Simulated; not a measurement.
# Sr2O6NH3, r2SCAN: a self-consistent calculation at fixed positions

Program: an electronic-structure code (development build), plane waves with its own PAW datasets. The cell is a slab in vacuum. It was generated, and needn't be a real material.

## Input

Lengths are in Å, energies in eV and positions fractional. Keys for the starting density, mixing and convergence are left out.

```yaml
crystal:
  lattice:
    - [6.652344, 0.0, 0.0]
    - [3.327697, -5.759107, 0.0]
    - [0.0, 0.0, 13.486861]
  atoms:
    - { symbol: Sr, position: [0.656771, 0.687639, 0.197655] }
    - { symbol: Sr, position: [0.319375, 0.356987, 0.191572] }
    - { symbol: O, position: [0.186664, 0.016683, 0.200194] }
    - { symbol: O, position: [0.836416, 0.175945, 0.19447] }
    - { symbol: O, position: [0.017738, 0.788052, 0.196129] }
    - { symbol: "N", position: [0.003621, 0.998061, 0.19153] }
    - { symbol: O, position: [0.013539, 0.445602, 0.059828] }
    - { symbol: O, position: [0.536645, 0.008452, 0.068967] }
    - { symbol: O, position: [0.43791, 0.537593, 0.070204] }
    - { symbol: H, position: [0.994488, 0.300297, 0.061911] }
    - { symbol: H, position: [0.699554, 0.001907, 0.066498] }
    - { symbol: H, position: [0.309015, 0.699486, 0.063468] }
kpoints:
  mp_grid: { grid: [3, 3, 1], shift: [0.0, 0.0, 0.0] }
magnetization:
  spin_polarized: false
scf:
  occupations: { method: fermi_dirac }
  lower_state_search: "off"
hamiltonian:
  pseudopotentials: { kind: paw }
  xc: r2scan
basis:
  ecutwfc: 500
```

## Result

- Free energy: -10951.2978 eV per cell, -912.6081 eV per atom (its zero depends on the PAW datasets)
- Energy extrapolated to zero smearing: -10951.2744 eV per cell
- Valence electrons: 64
- k-points at the start of the run: 5
- Spin: not polarised

Electrons near each atom are the smooth valence density's integral over a sphere (radii in Å: Sr 1.40, O 0.95, N 1.02, H 0.66). The spheres may overlap, only waves up to 11 Å⁻¹ are summed, and the values aren't ionic charges.

| Atom | Electrons |
|---|---|
| Sr 1 | 7.98 |
| Sr 2 | 8.07 |
| O 3 | 5.94 |
| O 4 | 6.23 |
| O 5 | 5.82 |
| N 6 | 6.72 |
| O 7 | 5.68 |
| O 8 | 5.67 |
| O 9 | 5.76 |
| H 10 | 0.91 |
| H 11 | 0.86 |
| H 12 | 1.01 |

Long-wave Fourier components of the smooth valence density, as its integral over the cell times exp(-iG·r), in electrons:

| h k l | d, Å | Re | Im |
|---|---|---|---|
| 0 0 1 | 13.487 | 33.6 | -47.1 |
| 0 0 2 | 6.743 | -15.3 | -38.9 |
| 1 1 0 | 5.761 | 0.37 | 0.95 |
| 1 0 0 | 5.760 | 2.30 | -3.10 |
| 0 1 0 | 5.759 | 0.79 | 0.09 |
| 1 1 1 | 5.298 | -2.67 | -2.37 |
| 1 1 -1 | 5.298 | -3.35 | 4.71 |
| 1 0 1 | 5.297 | -4.19 | -6.36 |
| 1 0 -1 | 5.297 | 0.09 | 2.76 |
| 0 1 1 | 5.296 | -2.23 | -4.66 |
| 0 1 -1 | 5.296 | -3.72 | 3.08 |
| 0 0 3 | 4.496 | -22.6 | -0.39 |
| 1 1 2 | 4.380 | -6.79 | 0.64 |
| 1 1 -2 | 4.380 | -9.46 | 1.23 |

This state isn't known to be the ground state.
